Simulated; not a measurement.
# CsF5RhRb2, a composed functional: a self-consistent calculation at fixed positions

Program: an electronic-structure code (development build), plane waves with its own PAW datasets. The cell is a crystal's, with a point defect. It was generated, and needn't be a real material.

## Input

Lengths are in Å, energies in eV and positions fractional. Keys for the starting density, mixing and convergence are left out.

```yaml
crystal:
  lattice:
    - [-0.055128, 4.699186, 4.383502]
    - [4.42742, 0.042313, 4.28606]
    - [4.581159, 4.755483, -0.111426]
  atoms:
    - { symbol: Cs, position: [0.492028, 0.51168, 0.50487] }
    - { symbol: F, position: [0.777716, 0.214086, 0.222659] }
    - { symbol: F, position: [0.230819, 0.783903, 0.222027] }
    - { symbol: F, position: [0.77468, 0.226616, 0.770621] }
    - { symbol: F, position: [0.22154, 0.230181, 0.778248] }
    - { symbol: F, position: [0.770225, 0.780088, 0.220873] }
    - { symbol: Rh, position: [0.995779, 0.001519, 0.002497] }
    - { symbol: Rb, position: [0.256985, 0.255681, 0.245176] }
    - { symbol: Rb, position: [0.752793, 0.745788, 0.747676] }
kpoints:
  mp_grid: { grid: [4, 4, 4], shift: [0.0, 0.0, 0.0] }
magnetization:
  spin_polarized: false
scf:
  occupations: { method: tetrahedron }
  lower_state_search: "off"
hamiltonian:
  pseudopotentials: { kind: paw }
  xc: { exchange: { b88: 0.51, rpw86: 0.49 }, correlation: pbe }
total_charge: 2
basis:
  ecutwfc: 420
```

## Result

- Free energy: -22802.0616 eV per cell, -2533.5624 eV per atom (its zero depends on the PAW datasets)
- Valence electrons: 77
- k-points at the start of the run: 36
- Spin: not polarised

Electrons near each atom are the smooth valence density's integral over a sphere (radii in Å: Cs 1.40, F 0.96, Rh 1.40, Rb 1.40). The spheres may overlap, only waves up to 11 Å⁻¹ are summed, and the values aren't ionic charges.

| Atom | Electrons |
|---|---|
| Cs 1 | 6.71 |
| F 2 | 6.59 |
| F 3 | 6.58 |
| F 4 | 6.58 |
| F 5 | 6.63 |
| F 6 | 6.64 |
| Rh 7 | 15.93 |
| Rb 8 | 7.40 |
| Rb 9 | 7.40 |

Long-wave Fourier components of the smooth valence density, as its integral over the cell times exp(-iG·r), in electrons:

| h k l | d, Å | Re | Im |
|---|---|---|---|
| 0 0 1 | 5.365 | 13.5 | -6.49 |
| 1 0 0 | 5.281 | 12.6 | 6.59 |
| 1 1 1 | 5.184 | 12.9 | -6.14 |
| 0 1 0 | 5.123 | 13.3 | -6.25 |
| 1 0 1 | 4.705 | 13.2 | 0.64 |
| 0 1 1 | 4.527 | 25.9 | -4.15 |
| 1 1 0 | 4.387 | 13.1 | 0.28 |
| 1 1 2 | 3.298 | 19.2 | -2.63 |
| 1 -1 0 | 3.228 | 18.9 | 3.36 |
| 1 0 -1 | 3.227 | 18.9 | 1.56 |
| 0 1 -1 | 3.212 | 7.67 | 0.94 |
| 2 1 1 | 3.205 | 7.15 | 0.41 |
| 1 2 1 | 3.079 | 17.9 | -3.41 |
| 1 0 2 | 2.840 | 5.76 | -5.28 |

This state isn't known to be the ground state.
